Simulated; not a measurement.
# Tl2, PBE: a self-consistent calculation at fixed positions

Program: an electronic-structure code (development build), plane waves with its own PAW datasets. The cell is a known structure type with other elements put in, then strained and with its atoms displaced. It was generated, and needn't be a real material.

## Input

Lengths are in Å, energies in eV and positions fractional. Keys for the starting density, mixing and convergence are left out.

```yaml
crystal:
  lattice:
    - [-0.003667, 3.209983, 3.216313]
    - [3.218812, -0.008332, 3.220978]
    - [3.231505, 3.22734, -0.021025]
  atoms:
    - { symbol: Tl, position: [0.991292, 0.971428, 0.047801] }
    - { symbol: Tl, position: [0.511987, 0.473415, 0.483219] }
kpoints:
  mp_grid: { grid: [5, 5, 5], shift: [0.5, 0.0, 0.0] }
magnetization:
  spin_polarized: false
scf:
  occupations: { method: fermi_dirac }
  lower_state_search: "off"
hamiltonian:
  pseudopotentials: { kind: paw }
  xc: pbe
basis:
  ecutwfc: 420
```

## Result

- Free energy: -22887.9717 eV per cell, -11443.9858 eV per atom (its zero depends on the PAW datasets)
- Energy extrapolated to zero smearing: -22887.9458 eV per cell
- Valence electrons: 26
- k-points at the start of the run: 63
- Spin: not polarised

Electrons near each atom are the smooth valence density's integral over a sphere (radii in Å: Tl 1.40). The spheres may overlap, only waves up to 11 Å⁻¹ are summed, and the values aren't ionic charges.

| Atom | Electrons |
|---|---|
| Tl 1 | 11.25 |
| Tl 2 | 11.25 |

Long-wave Fourier components of the smooth valence density, as its integral over the cell times exp(-iG·r), in electrons:

| h k l | d, Å | Re | Im |
|---|---|---|---|
| 0 0 1 | 3.745 | -0.33 | -3.38 |
| 0 1 0 | 3.725 | -0.02 | 0.10 |
| 1 0 0 | 3.718 | 0.01 | 1.09 |
| 1 1 1 | 3.713 | 0.14 | -2.19 |
| 1 1 0 | 3.229 | 14.6 | 2.40 |
| 0 1 1 | 3.227 | 14.5 | 1.10 |
| 1 0 1 | 3.223 | 14.6 | -1.58 |
| 0 1 -1 | 2.290 | 9.10 | 2.53 |
| 1 0 -1 | 2.288 | 9.27 | 0.81 |
| 1 1 2 | 2.284 | 9.07 | -0.29 |
| 1 -1 0 | 2.277 | 9.39 | -1.74 |
| 1 2 1 | 2.277 | 9.22 | 2.24 |
| 2 1 1 | 2.272 | 9.50 | 0.53 |
| 1 1 -1 | 1.954 | -0.51 | 1.93 |

This state isn't known to be the ground state.
